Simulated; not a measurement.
# B2Ru3Gd, PBE: a self-consistent calculation at fixed positions

Program: an electronic-structure code (development build), plane waves with its own PAW datasets. The cell is a known structure type with other elements put in, at an estimated volume. It was generated, and needn't be a real material.

## Input

Lengths are in Å, energies in eV and positions fractional. Keys for the starting density, mixing and convergence are left out.

```yaml
crystal:
  lattice:
    - [2.7549994, 4.77179745, 0.0]
    - [-2.7549994, 4.77179745, 0.0]
    - [0.0, 0.0, 3.04072959]
  atoms:
    - { symbol: B, position: [0.3333, 0.3334, 0.0] }
    - { symbol: B, position: [0.6666, 0.6667, 0.0] }
    - { symbol: Ru, position: [0.5, 0.5, 0.5] }
    - { symbol: Ru, position: [0.5, 0.0, 0.5] }
    - { symbol: Ru, position: [0.0, 0.5, 0.5] }
    - { symbol: Gd, position: [0.0, 0.0, 0.0] }
kpoints:
  mp_grid: { grid: [4, 4, 6], shift: [0.0, 0.0, 0.0] }
magnetization:
  spin_polarized: true
scf:
  occupations: { method: fermi_dirac }
hamiltonian:
  pseudopotentials: { kind: paw }
  xc: pbe
basis:
  ecutwfc: 420
```

## Result

- Free energy: -27282.8677 eV per cell, -4547.1446 eV per atom (its zero depends on the PAW datasets)
- Energy extrapolated to zero smearing: -27282.7971 eV per cell
- Valence electrons: 72
- k-points at the start of the run: 28
- Spin: collinear
- Total spin moment of the cell: about 6.8 μB

Electrons near each atom are the smooth valence density's integral over a sphere (radii in Å: B 1.15, Ru 1.40, Gd 1.40). The spheres may overlap, only waves up to 11 Å⁻¹ are summed, and the values aren't ionic charges. The spin moments are the program's own, from other spheres that don't overlap.

| Atom | Electrons | Spin moment, μB |
|---|---|---|
| B 1 | 3.13 | 0.00 |
| B 2 | 3.13 | 0.00 |
| Ru 3 | 15.49 | -0.08 |
| Ru 4 | 15.48 | -0.08 |
| Ru 5 | 15.48 | -0.08 |
| Gd 6 | 15.83 | 6.97 |

Long-wave Fourier components of the smooth valence density, as its integral over the cell times exp(-iG·r), in electrons:

| h k l | d, Å | Re | Im |
|---|---|---|---|
| 0 1 0 | 4.772 | -1.10 | 0.00 |
| 1 0 0 | 4.772 | -1.10 | 0.00 |
| 1 1 0 | 4.772 | -1.10 | 0.00 |
| 0 0 1 | 3.041 | -15.9 | 0.00 |
| 1 -1 0 | 2.755 | 2.94 | 0.00 |
| 1 2 0 | 2.755 | 2.94 | 0.00 |
| 2 1 0 | 2.755 | 2.94 | 0.00 |
| 0 1 1 | 2.564 | 16.1 | 0.00 |
| 0 1 -1 | 2.564 | 16.1 | 0.00 |
| 1 0 1 | 2.564 | 16.1 | 0.00 |
| 1 0 -1 | 2.564 | 16.1 | 0.00 |
| 1 1 1 | 2.564 | 16.1 | 0.00 |
| 1 1 -1 | 2.564 | 16.1 | 0.00 |
| 0 2 0 | 2.386 | 29.7 | 0.00 |

This state isn't known to be the ground state.
